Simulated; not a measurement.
# Bi4Te4S2, r2SCAN: a self-consistent calculation at fixed positions

Program: an electronic-structure code (development build), plane waves with its own PAW datasets. The cell is a slab in vacuum. It was generated, and needn't be a real material.

## Input

Lengths are in Å, energies in eV and positions fractional. Keys for the starting density, mixing and convergence are left out.

```yaml
crystal:
  lattice:
    - [4.443961, 0.0, 0.0]
    - [-2.132833, 3.634306, 0.0]
    - [0.0, 0.0, 34.84617545]
  atoms:
    - { symbol: Bi, position: [0.691731, 0.279555, 0.29134507] }
    - { symbol: Bi, position: [0.054708, 0.81997, 0.56333965] }
    - { symbol: Bi, position: [0.662302, 0.191761, 0.47177894] }
    - { symbol: Bi, position: [0.094151, 0.786071, 0.75607079] }
    - { symbol: Te, position: [0.390085, 0.58368, 0.35214676] }
    - { symbol: Te, position: [0.754757, 0.131027, 0.62203372] }
    - { symbol: Te, position: [0.017987, 0.867948, 0.41812205] }
    - { symbol: Te, position: [0.384222, 0.511214, 0.69634887] }
    - { symbol: S, position: [0.033175, 0.99249, 0.24392921] }
    - { symbol: S, position: [0.360661, 0.546149, 0.51253047] }
kpoints:
  mp_grid: { grid: [5, 5, 1], shift: [0.5, 0.0, 0.0] }
magnetization:
  spin_polarized: false
scf:
  occupations: { method: fermi_dirac, width: 0.013 }
  lower_state_search: "off"
hamiltonian:
  pseudopotentials: { kind: paw }
  xc: r2scan
efield:
  axis: 3
  dipole_correction: true
  amplitude: 0.281
basis:
  ecutwfc: 500
```

## Result

- Free energy: -79434.7037 eV per cell, -7943.4704 eV per atom (its zero depends on the PAW datasets)
- Energy extrapolated to zero smearing: -79434.7003 eV per cell
- Valence electrons: 136
- k-points at the start of the run: 13
- Spin: not polarised

Electrons near each atom are the smooth valence density's integral over a sphere (radii in Å: Bi 1.40, Te 1.40, S 1.32). The spheres may overlap, only waves up to 11 Å⁻¹ are summed, and the values aren't ionic charges.

| Atom | Electrons |
|---|---|
| Bi 1 | 12.53 |
| Bi 2 | 12.61 |
| Bi 3 | 12.70 |
| Bi 4 | 12.64 |
| Te 5 | 14.01 |
| Te 6 | 13.99 |
| Te 7 | 14.00 |
| Te 8 | 13.92 |
| S 9 | 5.02 |
| S 10 | 5.27 |

Long-wave Fourier components of the smooth valence density, as its integral over the cell times exp(-iG·r), in electrons:

| h k l | d, Å | Re | Im |
|---|---|---|---|
| 0 0 1 | 34.846 | -77.5 | 3.58 |
| 0 0 2 | 17.423 | -11.4 | 4.58 |
| 0 0 3 | 11.615 | 21.9 | -8.39 |
| 0 0 4 | 8.711 | 10.1 | -0.89 |
| 0 0 5 | 6.969 | -6.88 | 3.85 |
| 0 0 6 | 5.808 | -14.3 | 7.12 |
| 0 0 7 | 4.978 | 10.2 | -12.5 |
| 0 0 8 | 4.356 | 2.47 | 5.54 |
| 0 0 9 | 3.872 | -0.20 | -2.24 |
| 1 0 0 | 3.833 | 4.35 | 0.48 |
| 1 0 1 | 3.810 | 7.41 | 0.74 |
| 1 0 -1 | 3.810 | -11.0 | -11.1 |
| 1 -1 0 | 3.750 | -5.05 | -5.79 |
| 1 0 2 | 3.743 | 10.1 | 5.40 |

This state isn't known to be the ground state.
